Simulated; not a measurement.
# O2H2Gd2, PBE0: a self-consistent calculation at fixed positions

Program: an electronic-structure code (development build), plane waves with its own PAW datasets. The cell is a known structure type with other elements put in, at an estimated volume. It was generated, and needn't be a real material.

## Input

Lengths are in Å, energies in eV and positions fractional. Keys for the starting density, mixing and convergence are left out.

```yaml
crystal:
  lattice:
    - [3.58641435, 0.0, 0.0]
    - [0.0, 3.69363137, 0.0]
    - [1.36754425, 0.0, 6.12955228]
  atoms:
    - { symbol: O, position: [0.164, 0.25, 0.236] }
    - { symbol: O, position: [0.836, 0.75, 0.764] }
    - { symbol: H, position: [0.073, 0.25, 0.389] }
    - { symbol: H, position: [0.927, 0.75, 0.611] }
    - { symbol: Gd, position: [0.32, 0.25, 0.821], spin: 7.0 }
    - { symbol: Gd, position: [0.68, 0.75, 0.179], spin: 7.0 }
kpoints:
  mp_grid: { grid: [3, 3, 2], shift: [0, 0, 0] }
magnetization:
  spin_polarized: true
scf:
  occupations: { method: fermi_dirac, width: 0.1295 }
  lower_state_search: full
hamiltonian:
  pseudopotentials: { kind: paw }
  xc: pbe0
basis:
  ecutwfc: 420
```

## Result

The hybrid ran on the mesh above. Its free energy and density were then corrected to a 5×5×3 mesh, by adding the change that a PBE run showed between the two meshes.

- Free energy: -19834.6647 eV per cell, -3305.7774 eV per atom (its zero depends on the PAW datasets)
- Valence electrons: 50
- Spin: collinear
- Total spin moment of the cell: about 0.0 μB

Electrons near each atom are the smooth valence density's integral over a sphere (radii in Å: O 0.95, H 0.66, Gd 1.40). The spheres may overlap, only waves up to 11 Å⁻¹ are summed, and the values aren't ionic charges. The spin moments are the program's own, from other spheres that don't overlap.

| Atom | Electrons | Spin moment, μB |
|---|---|---|
| O 1 | 5.88 | -0.01 |
| O 2 | 5.88 | 0.01 |
| H 3 | 1.12 | 0.00 |
| H 4 | 1.12 | 0.00 |
| Gd 5 | 15.74 | -7.08 |
| Gd 6 | 15.74 | 7.08 |

Long-wave Fourier components of the smooth valence density, as its integral over the cell times exp(-iG·r), in electrons:

| h k l | d, Å | Re | Im |
|---|---|---|---|
| 0 0 1 | 6.130 | 13.0 | 0.00 |
| 1 0 0 | 3.500 | -3.93 | 0.00 |
| 1 0 1 | 3.372 | 5.58 | 0.00 |
| 0 1 1 | 3.164 | 9.64 | 0.00 |
| 0 1 -1 | 3.164 | -9.64 | 0.00 |
| 0 0 2 | 3.065 | -21.8 | 0.00 |
| 1 0 -1 | 2.789 | -12.1 | 0.00 |
| 1 0 2 | 2.604 | 12.8 | 0.00 |
| 1 1 0 | 2.541 | -23.1 | 0.00 |
| 1 -1 0 | 2.541 | 23.1 | 0.00 |
| 1 1 1 | 2.490 | -18.1 | 0.00 |
| 1 -1 1 | 2.490 | 18.1 | 0.00 |
| 0 1 2 | 2.359 | 12.3 | 0.00 |
| 0 1 -2 | 2.359 | -12.3 | 0.00 |

This state isn't known to be the ground state.
